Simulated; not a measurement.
# Li2PbSiS4, a composed functional: a self-consistent calculation at fixed positions

Program: an electronic-structure code (development build), plane waves with its own PAW datasets. The cell matches entry 2022291 of the Crystallography Open Database, at 0.980 times its volume per atom.

## Input

Lengths are in Å, energies in eV and positions fractional. Keys for the starting density, mixing and convergence are left out.

```yaml
crystal:
  lattice:
    - [-3.209003, 3.209003, 3.840444]
    - [3.209003, -3.209003, 3.840444]
    - [3.209003, 3.209003, -3.840444]
  atoms:
    - { symbol: Li, position: [0.75, 0.25, 0.5] }
    - { symbol: Li, position: [0.25, 0.75, 0.5] }
    - { symbol: Pb, position: [0.5, 0.5, 0.0] }
    - { symbol: Si, position: [0.0, 0.0, 0.0] }
    - { symbol: S, position: [0.34781, 0.34781, 0.38182] }
    - { symbol: S, position: [0.65219, 0.03401, 0.0] }
    - { symbol: S, position: [0.96599, 0.96599, 0.61818] }
    - { symbol: S, position: [0.03401, 0.65219, 0.0] }
kpoints:
  mp_grid: { grid: [4, 4, 4], shift: [0.0, 0.0, 0.0] }
magnetization:
  spin_polarized: false
scf:
  occupations: { method: fermi_dirac }
  lower_state_search: "off"
hamiltonian:
  pseudopotentials: { kind: paw }
  xc: { exchange: r2scan, correlation: pbe }
basis:
  ecutwfc: 500
```

## Result

- Free energy: -16601.1909 eV per cell, -2075.1489 eV per atom (its zero depends on the PAW datasets)
- Energy extrapolated to zero smearing: -16601.1909 eV per cell
- Valence electrons: 48
- k-points at the start of the run: 13
- Spin: not polarised

Electrons near each atom are the smooth valence density's integral over a sphere (radii in Å: Li 1.40, Pb 1.40, Si 1.40, S 1.32). The spheres may overlap, only waves up to 11 Å⁻¹ are summed, and the values aren't ionic charges.

| Atom | Electrons |
|---|---|
| Li 1 | 2.85 |
| Li 2 | 2.85 |
| Pb 3 | 11.75 |
| Si 4 | 4.18 |
| S 5 | 5.51 |
| S 6 | 5.51 |
| S 7 | 5.51 |
| S 8 | 5.51 |

Long-wave Fourier components of the smooth valence density, as its integral over the cell times exp(-iG·r), in electrons:

| h k l | d, Å | Re | Im |
|---|---|---|---|
| 0 1 0 | 4.925 | -4.63 | 0.00 |
| 0 1 -1 | 4.925 | -4.63 | 0.00 |
| 1 0 0 | 4.925 | -4.63 | 0.00 |
| 1 0 -1 | 4.925 | -4.63 | 0.00 |
| 0 0 1 | 4.538 | 10.0 | 0.00 |
| 1 -1 0 | 4.538 | 10.0 | 0.00 |
| 1 1 -1 | 3.840 | 0.79 | 0.00 |
| 1 -1 1 | 3.209 | 4.10 | 0.00 |
| 1 -1 -1 | 3.209 | 4.10 | 0.00 |
| 0 2 -1 | 2.932 | 11.3 | -8.27 |
| 1 1 0 | 2.932 | 11.3 | 8.27 |
| 1 1 -2 | 2.932 | 11.3 | 8.27 |
| 2 0 -1 | 2.932 | 11.3 | -8.27 |
| 0 1 1 | 2.689 | -7.27 | 4.65 |

This state isn't known to be the ground state.
